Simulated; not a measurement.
# GaH2Ba, a composed functional: a self-consistent calculation at fixed positions

Program: an electronic-structure code (development build), plane waves with its own PAW datasets. The cell is a known structure type with other elements put in, then strained and with its atoms displaced. It was generated, and needn't be a real material.

## Input

Lengths are in Å, energies in eV and positions fractional. Keys for the starting density, mixing and convergence are left out.

```yaml
crystal:
  lattice:
    - [4.27153, -0.078664, 0.058672]
    - [-2.203891, 3.611498, 0.00762]
    - [0.069333, 0.050428, 5.062151]
  atoms:
    - { symbol: Ga, position: [0.656118, 0.332099, 0.59302] }
    - { symbol: H, position: [0.668945, 0.333536, 0.90546] }
    - { symbol: H, position: [0.325723, 0.656818, 0.450603] }
    - { symbol: Ba, position: [0.009625, 0.003439, 0.996916] }
kpoints:
  mp_grid: { grid: [5, 5, 4], shift: [0.5, 0.5, 0.5] }
magnetization:
  spin_polarized: false
scf:
  occupations: { method: fermi_dirac }
  lower_state_search: "off"
hamiltonian:
  pseudopotentials: { kind: paw }
  xc: { exchange: { rpbe: 0.57, b88: 0.43 }, correlation: pbe }
basis:
  ecutwfc: 420
```

## Result

- Free energy: -9786.4609 eV per cell, -2446.6152 eV per atom (its zero depends on the PAW datasets)
- Energy extrapolated to zero smearing: -9786.4197 eV per cell
- Valence electrons: 25
- k-points at the start of the run: 50
- Spin: not polarised

Electrons near each atom are the smooth valence density's integral over a sphere (radii in Å: Ga 1.40, H 0.66, Ba 1.40). The spheres may overlap, only waves up to 11 Å⁻¹ are summed, and the values aren't ionic charges.

| Atom | Electrons |
|---|---|
| Ga 1 | 12.00 |
| H 2 | 0.74 |
| H 3 | 0.52 |
| Ba 4 | 7.43 |

Long-wave Fourier components of the smooth valence density, as its integral over the cell times exp(-iG·r), in electrons:

| h k l | d, Å | Re | Im |
|---|---|---|---|
| 0 0 1 | 5.060 | -3.07 | 6.48 |
| 1 -1 0 | 3.726 | -0.55 | -9.24 |
| 1 0 0 | 3.604 | -1.74 | 8.00 |
| 0 1 0 | 3.570 | -1.21 | -8.78 |
| 1 -1 1 | 3.020 | 11.9 | 3.25 |
| 1 0 1 | 2.984 | 2.90 | -8.12 |
| 1 -1 -1 | 2.981 | 1.76 | 7.71 |
| 0 1 1 | 2.946 | 11.9 | 2.89 |
| 1 0 -1 | 2.889 | 11.9 | -2.42 |
| 0 1 -1 | 2.888 | 2.13 | 7.69 |
| 0 0 2 | 2.530 | 6.31 | -6.45 |
| 2 -1 0 | 2.134 | 9.54 | 0.80 |
| 1 -2 0 | 2.113 | 9.48 | 0.32 |
| 1 -1 2 | 2.106 | -5.94 | 0.20 |

This state isn't known to be the ground state.
